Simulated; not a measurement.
# NMn, a composed functional: a self-consistent calculation at fixed positions

Program: an electronic-structure code (development build), plane waves with its own PAW datasets. The cell is a known structure type with other elements put in, at an estimated volume. It was generated, and needn't be a real material.

## Input

Lengths are in Å, energies in eV and positions fractional. Keys for the starting density, mixing and convergence are left out.

```yaml
crystal:
  lattice:
    - [0.0, 2.117422, 2.117422]
    - [2.117422, 0.0, 2.117422]
    - [2.117422, 2.117422, 0.0]
  atoms:
    - { symbol: "N", position: [0.5, 0.5, 0.5] }
    - { symbol: Mn, position: [0.0, 0.0, 0.0] }
kpoints:
  mp_grid: { grid: [7, 7, 7], shift: [0.0, 0.0, 0.0] }
magnetization:
  spin_polarized: false
scf:
  occupations: { method: gaussian, width: 0.0203 }
  lower_state_search: "off"
hamiltonian:
  pseudopotentials: { kind: paw }
  xc: { exchange: rpw86, correlation: lyp }
basis:
  ecutwfc: 420
```

## Result

- Free energy: -4312.2046 eV per cell, -2156.1023 eV per atom (its zero depends on the PAW datasets)
- Energy extrapolated to zero smearing: -4312.2044 eV per cell
- Valence electrons: 20
- k-points at the start of the run: 20
- Spin: not polarised

Electrons near each atom are the smooth valence density's integral over a sphere (radii in Å: N 1.02, Mn 1.40). The spheres may overlap, only waves up to 11 Å⁻¹ are summed, and the values aren't ionic charges.

| Atom | Electrons |
|---|---|
| N 1 | 4.88 |
| Mn 2 | 14.83 |

Long-wave Fourier components of the smooth valence density, as its integral over the cell times exp(-iG·r), in electrons:

| h k l | d, Å | Re | Im |
|---|---|---|---|
| 0 0 1 | 2.445 | 6.22 | 0.00 |
| 0 1 0 | 2.445 | 6.22 | 0.00 |
| 1 0 0 | 2.445 | 6.22 | 0.00 |
| 1 1 1 | 2.445 | 6.22 | 0.00 |
| 0 1 1 | 2.117 | 10.2 | 0.00 |
| 1 0 1 | 2.117 | 10.2 | 0.00 |
| 1 1 0 | 2.117 | 10.2 | 0.00 |
| 1 2 1 | 1.497 | 6.24 | 0.00 |
| 2 1 1 | 1.497 | 6.24 | 0.00 |
| 0 1 -1 | 1.497 | 6.24 | 0.00 |
| 1 0 -1 | 1.497 | 6.24 | 0.00 |
| 1 1 2 | 1.497 | 6.24 | 0.00 |
| 1 -1 0 | 1.497 | 6.24 | 0.00 |
| 0 1 2 | 1.277 | 3.29 | 0.00 |

This state isn't known to be the ground state.
